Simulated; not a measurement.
# Ru2TiSn, r2SCAN: a self-consistent calculation at fixed positions

Program: an electronic-structure code (development build), plane waves with its own PAW datasets. The cell is a known structure type with other elements put in, at an estimated volume. It was generated, and needn't be a real material.

## Input

Lengths are in Å, energies in eV and positions fractional. Keys for the starting density, mixing and convergence are left out.

```yaml
crystal:
  lattice:
    - [0.0, 3.10362, 3.10362]
    - [3.10362, 0.0, 3.10362]
    - [3.10362, 3.10362, 0.0]
  atoms:
    - { symbol: Ru, position: [0.25, 0.25, 0.25] }
    - { symbol: Ru, position: [0.75, 0.75, 0.75] }
    - { symbol: Ti, position: [0.5, 0.5, 0.5] }
    - { symbol: Sn, position: [0.0, 0.0, 0.0] }
kpoints:
  mp_grid: { grid: [5, 5, 5], shift: [0.0, 0.0, 0.0] }
magnetization:
  spin_polarized: false
scf:
  occupations: { method: gaussian, width: 0.0225 }
  lower_state_search: "off"
hamiltonian:
  pseudopotentials: { kind: paw }
  xc: r2scan
basis:
  ecutwfc: 500
```

## Result

- Free energy: -20327.0071 eV per cell, -5081.7518 eV per atom (its zero depends on the PAW datasets)
- Energy extrapolated to zero smearing: -20327.0071 eV per cell
- Valence electrons: 58
- k-points at the start of the run: 10
- Spin: not polarised

Electrons near each atom are the smooth valence density's integral over a sphere (radii in Å: Ru 1.40, Ti 1.40, Sn 1.40). The spheres may overlap, only waves up to 11 Å⁻¹ are summed, and the values aren't ionic charges.

| Atom | Electrons |
|---|---|
| Ru 1 | 15.39 |
| Ru 2 | 15.39 |
| Ti 3 | 11.13 |
| Sn 4 | 12.70 |

Long-wave Fourier components of the smooth valence density, as the integral over the cell of the density times exp(-iG·r), in electrons:

| h k l | d, Å | Re | Im |
|---|---|---|---|
| 0 0 1 | 3.584 | 1.09 | 0.00 |
| 0 1 0 | 3.584 | 1.09 | 0.00 |
| 1 0 0 | 3.584 | 1.09 | 0.00 |
| 1 1 1 | 3.584 | 1.09 | 0.00 |
| 0 1 1 | 3.104 | -4.14 | 0.00 |
| 1 0 1 | 3.104 | -4.14 | 0.00 |
| 1 1 0 | 3.104 | -4.14 | 0.00 |
| 0 1 -1 | 2.195 | 24.5 | 0.00 |
| 1 0 -1 | 2.195 | 24.5 | 0.00 |
| 1 1 2 | 2.195 | 24.5 | 0.00 |
| 1 2 1 | 2.195 | 24.5 | 0.00 |
| 1 -1 0 | 2.195 | 24.5 | 0.00 |
| 2 1 1 | 2.195 | 24.5 | 0.00 |
| 0 1 2 | 1.872 | 0.42 | 0.00 |

This state isn't known to be the ground state.
